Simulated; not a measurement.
# Sc2Be2As2, r2SCAN: a self-consistent calculation at fixed positions

Program: an electronic-structure code (development build), plane waves with its own PAW datasets. The cell is a known structure type with other elements put in, then strained and with its atoms displaced. It was generated, and needn't be a real material.

## Input

Lengths are in Å, energies in eV and positions fractional. Keys for the starting density, mixing and convergence are left out.

```yaml
crystal:
  lattice:
    - [3.851274, -0.009283, 0.00932]
    - [-1.933676, 3.350182, 0.008643]
    - [0.021832, 0.035982, 8.977769]
  atoms:
    - { symbol: Sc, position: [6.0e-06, 0.058352, 0.976331] }
    - { symbol: Sc, position: [0.092809, 0.998329, 0.483454] }
    - { symbol: Be, position: [0.293468, 0.692764, 0.763271] }
    - { symbol: Be, position: [0.684257, 0.322883, 0.283924] }
    - { symbol: As, position: [0.323099, 0.67358, 0.231908] }
    - { symbol: As, position: [0.631442, 0.271609, 0.735891] }
kpoints:
  mp_grid: { grid: [5, 5, 2], shift: [0.5, 0.5, 0.5] }
magnetization:
  spin_polarized: false
scf:
  occupations: { method: fermi_dirac }
  lower_state_search: "off"
hamiltonian:
  pseudopotentials: { kind: paw }
  xc: r2scan
basis:
  ecutwfc: 500
```

## Result

- Free energy: -14199.6572 eV per cell, -2366.6095 eV per atom (its zero depends on the PAW datasets)
- Energy extrapolated to zero smearing: -14199.6108 eV per cell
- Valence electrons: 56
- k-points at the start of the run: 25
- Spin: not polarised

Electrons near each atom are the smooth valence density's integral over a sphere (radii in Å: Sc 1.40, Be 1.31, As 1.40). The spheres may overlap, only waves up to 11 Å⁻¹ are summed, and the values aren't ionic charges.

| Atom | Electrons |
|---|---|
| Sc 1 | 9.29 |
| Sc 2 | 9.32 |
| Be 3 | 2.23 |
| Be 4 | 2.04 |
| As 5 | 14.24 |
| As 6 | 14.35 |

Long-wave Fourier components of the smooth valence density, as its integral over the cell times exp(-iG·r), in electrons:

| h k l | d, Å | Re | Im |
|---|---|---|---|
| 0 0 1 | 8.977 | 0.06 | 0.52 |
| 0 0 2 | 4.489 | -10.4 | -0.06 |
| 0 1 0 | 3.345 | 6.02 | -3.47 |
| 1 -1 0 | 3.345 | -2.49 | -1.14 |
| 1 0 0 | 3.331 | -0.27 | -5.55 |
| 0 1 1 | 3.143 | 17.8 | 3.52 |
| 1 -1 1 | 3.135 | 15.3 | 7.57 |
| 1 -1 -1 | 3.134 | -14.1 | 8.13 |
| 1 0 1 | 3.131 | -14.8 | -0.40 |
| 0 1 -1 | 3.127 | -19.4 | -3.84 |
| 1 0 -1 | 3.115 | 17.2 | 3.55 |
| 0 0 3 | 2.993 | -0.86 | 0.46 |
| 0 1 2 | 2.693 | 17.2 | 2.92 |
| 1 0 2 | 2.685 | 20.4 | 2.99 |

This state isn't known to be the ground state.
